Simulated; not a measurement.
# PtAuEuSi2, PBE: a self-consistent calculation at fixed positions

Program: an electronic-structure code (development build), plane waves with its own PAW datasets. The cell is a crystal's, with a point defect. It was generated, and needn't be a real material.

## Input

Lengths are in Å, energies in eV and positions fractional. Keys for the starting density, mixing and convergence are left out.

```yaml
crystal:
  lattice:
    - [-0.055238, 4.325825, -0.178625]
    - [4.562205, -0.055238, 0.180374]
    - [2.043972, 2.342773, -5.098748]
  atoms:
    - { symbol: Pt, position: [0.749227, 0.311901, 0.497021] }
    - { symbol: Au, position: [0.255241, 0.740568, 0.527404] }
    - { symbol: Eu, position: [0.944845, 0.994608, 0.039404] }
    - { symbol: Si, position: [0.385633, 0.381523, 0.192067] }
    - { symbol: Si, position: [0.628162, 0.595773, 0.759958] }
kpoints:
  mp_grid: { grid: [5, 4, 4], shift: [0.0, 0.0, 0.0] }
magnetization:
  spin_polarized: false
scf:
  occupations: { method: fermi_dirac }
  lower_state_search: "off"
hamiltonian:
  pseudopotentials: { kind: paw }
  xc: pbe
basis:
  ecutwfc: 420
```

## Result

- Free energy: -35706.4506 eV per cell, -7141.2901 eV per atom (its zero depends on the PAW datasets)
- Energy extrapolated to zero smearing: -35706.0037 eV per cell
- Valence electrons: 62
- k-points at the start of the run: 42
- Spin: not polarised

Electrons near each atom are the smooth valence density's integral over a sphere (radii in Å: Pt 1.40, Au 1.40, Eu 1.40, Si 1.40). The spheres may overlap, only waves up to 11 Å⁻¹ are summed, and the values aren't ionic charges.

| Atom | Electrons |
|---|---|
| Pt 1 | 17.05 |
| Au 2 | 17.94 |
| Eu 3 | 14.69 |
| Si 4 | 3.43 |
| Si 5 | 3.88 |

Long-wave Fourier components of the smooth valence density, as its integral over the cell times exp(-iG·r), in electrons:

| h k l | d, Å | Re | Im |
|---|---|---|---|
| 0 0 1 | 5.075 | -16.4 | -0.69 |
| 0 1 0 | 4.280 | 2.82 | 2.05 |
| 1 0 1 | 4.091 | 11.9 | 1.42 |
| 0 1 1 | 4.035 | 11.9 | -4.92 |
| 1 0 0 | 3.860 | 7.71 | 3.24 |
| 1 -1 0 | 3.162 | -10.7 | -0.50 |
| 1 1 1 | 3.100 | -10.3 | 7.58 |
| 1 -1 1 | 2.833 | 29.7 | 1.86 |
| 0 1 -1 | 2.824 | 16.0 | 1.09 |
| 1 0 2 | 2.773 | 4.91 | -1.28 |
| 1 1 2 | 2.650 | 27.6 | -7.38 |
| 1 1 0 | 2.641 | 27.2 | -0.20 |
| 0 1 2 | 2.618 | 7.54 | -2.59 |
| 1 0 -1 | 2.564 | 5.73 | 5.20 |

This state isn't known to be the ground state.
